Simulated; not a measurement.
# Pr6Sb2, a composed functional: a self-consistent calculation at fixed positions

Program: an electronic-structure code (development build), plane waves with its own PAW datasets. The cell is disordered. It was generated, and needn't be a real material.

## Input

Lengths are in Å, energies in eV and positions fractional. Keys for the starting density, mixing and convergence are left out.

```yaml
crystal:
  lattice:
    - [6.463382, -0.607057, 0.124243]
    - [-0.323641, 6.799469, -0.364347]
    - [-0.679974, -0.1613, 6.453805]
  atoms:
    - { symbol: Pr, position: [0.937618, 0.917788, 0.161126] }
    - { symbol: Pr, position: [0.332804, 0.502394, 0.913883] }
    - { symbol: Pr, position: [0.417953, 0.016458, 0.9562] }
    - { symbol: Pr, position: [0.714861, 0.165447, 0.55543] }
    - { symbol: Pr, position: [0.872779, 0.679154, 0.61688] }
    - { symbol: Pr, position: [0.833757, 0.400817, 0.076626] }
    - { symbol: Sb, position: [0.412383, 0.756883, 0.538475] }
    - { symbol: Sb, position: [0.311826, 0.351291, 0.44743] }
kpoints:
  mp_grid: { grid: [3, 3, 3], shift: [0.0, 0.5, 0.5] }
magnetization:
  spin_polarized: false
scf:
  occupations: { method: fermi_dirac }
  lower_state_search: standard
hamiltonian:
  pseudopotentials: { kind: paw }
  xc: { exchange: r2scan, correlation: pbe }
basis:
  ecutwfc: 500
```

## Result

- Free energy: -54675.7073 eV per cell, -6834.4634 eV per atom (its zero depends on the PAW datasets)
- Energy extrapolated to zero smearing: -54674.8481 eV per cell
- Valence electrons: 108
- k-points at the start of the run: 14
- Spin: not polarised

Electrons near each atom are the smooth valence density's integral over a sphere (radii in Å: Pr 1.40, Sb 1.40). The spheres may overlap, only waves up to 11 Å⁻¹ are summed, and the values aren't ionic charges.

| Atom | Electrons |
|---|---|
| Pr 1 | 10.42 |
| Pr 2 | 10.45 |
| Pr 3 | 10.45 |
| Pr 4 | 10.45 |
| Pr 5 | 10.42 |
| Pr 6 | 10.45 |
| Sb 7 | 13.23 |
| Sb 8 | 13.12 |

Long-wave Fourier components of the smooth valence density, as its integral over the cell times exp(-iG·r), in electrons:

| h k l | d, Å | Re | Im |
|---|---|---|---|
| 0 1 0 | 6.723 | -5.95 | 1.11 |
| 0 0 1 | 6.445 | -8.78 | 4.18 |
| 1 0 0 | 6.399 | -10.6 | -2.32 |
| 1 -1 0 | 5.023 | -2.97 | 5.00 |
| 0 1 -1 | 4.866 | 10.6 | -0.23 |
| 1 0 -1 | 4.772 | 6.14 | 12.3 |
| 0 1 1 | 4.465 | -3.66 | -7.93 |
| 1 0 1 | 4.341 | 10.4 | -8.53 |
| 1 1 0 | 4.325 | 0.37 | 10.2 |
| 1 -1 -1 | 3.981 | -2.45 | -1.37 |
| 1 -1 1 | 3.943 | -5.94 | -18.4 |
| 1 1 -1 | 3.808 | -0.78 | -2.97 |
| 1 1 1 | 3.409 | 1.39 | -9.31 |
| 0 2 0 | 3.362 | -2.00 | 9.61 |

This state isn't known to be the ground state.
